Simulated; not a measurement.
# Zr2S2Sn2, PBE: a self-consistent calculation at fixed positions

Program: an electronic-structure code (development build), plane waves with its own PAW datasets. The cell is a known structure type with other elements put in, then strained and with its atoms displaced. It was generated, and needn't be a real material.

## Input

Lengths are in Å, energies in eV and positions fractional. Keys for the starting density, mixing and convergence are left out.

```yaml
crystal:
  lattice:
    - [3.752515, 0.019978, -0.005976]
    - [0.019978, 3.71052, -0.041136]
    - [-0.013337, -0.091806, 8.494323]
  atoms:
    - { symbol: Zr, position: [0.022857, 0.448499, 0.262157] }
    - { symbol: Zr, position: [0.478161, 0.032395, 0.723391] }
    - { symbol: S, position: [0.968977, 0.495626, 0.610416] }
    - { symbol: S, position: [0.588968, 0.933835, 0.380166] }
    - { symbol: Sn, position: [0.994047, 0.007491, 0.006708] }
    - { symbol: Sn, position: [0.45408, 0.517232, 0.020116] }
kpoints:
  mp_grid: { grid: [5, 5, 2], shift: [0.0, 0.0, 0.0] }
magnetization:
  spin_polarized: false
scf:
  occupations: { method: fermi_dirac }
  lower_state_search: "off"
hamiltonian:
  pseudopotentials: { kind: paw }
  xc: pbe
basis:
  ecutwfc: 420
```

## Result

- Free energy: -22223.2817 eV per cell, -3703.8803 eV per atom (its zero depends on the PAW datasets)
- Energy extrapolated to zero smearing: -22223.2472 eV per cell
- Valence electrons: 64
- k-points at the start of the run: 26
- Spin: not polarised

Electrons near each atom are the smooth valence density's integral over a sphere (radii in Å: Zr 1.40, S 1.32, Sn 1.40). The spheres may overlap, only waves up to 11 Å⁻¹ are summed, and the values aren't ionic charges.

| Atom | Electrons |
|---|---|
| Zr 1 | 10.14 |
| Zr 2 | 9.88 |
| S 3 | 5.32 |
| S 4 | 5.34 |
| Sn 5 | 12.86 |
| Sn 6 | 12.86 |

Long-wave Fourier components of the smooth valence density, as its integral over the cell times exp(-iG·r), in electrons:

| h k l | d, Å | Re | Im |
|---|---|---|---|
| 0 0 1 | 8.493 | 15.0 | -2.55 |
| 0 0 2 | 4.246 | 5.70 | -4.84 |
| 1 0 0 | 3.752 | 0.94 | -1.84 |
| 0 1 0 | 3.710 | -0.10 | -1.92 |
| 1 0 -1 | 3.436 | 0.19 | 4.96 |
| 1 0 1 | 3.429 | 1.03 | -12.5 |
| 0 1 -1 | 3.427 | -0.45 | -9.63 |
| 0 1 1 | 3.373 | 0.06 | 9.54 |
| 0 0 3 | 2.831 | 21.1 | -3.09 |
| 0 1 -2 | 2.825 | 1.07 | -0.05 |
| 1 0 -2 | 2.816 | 2.05 | 0.36 |
| 1 0 2 | 2.808 | -0.95 | -0.79 |
| 0 1 2 | 2.764 | -0.88 | 6.35 |
| 1 1 0 | 2.652 | 0.46 | 0.51 |

This state isn't known to be the ground state.
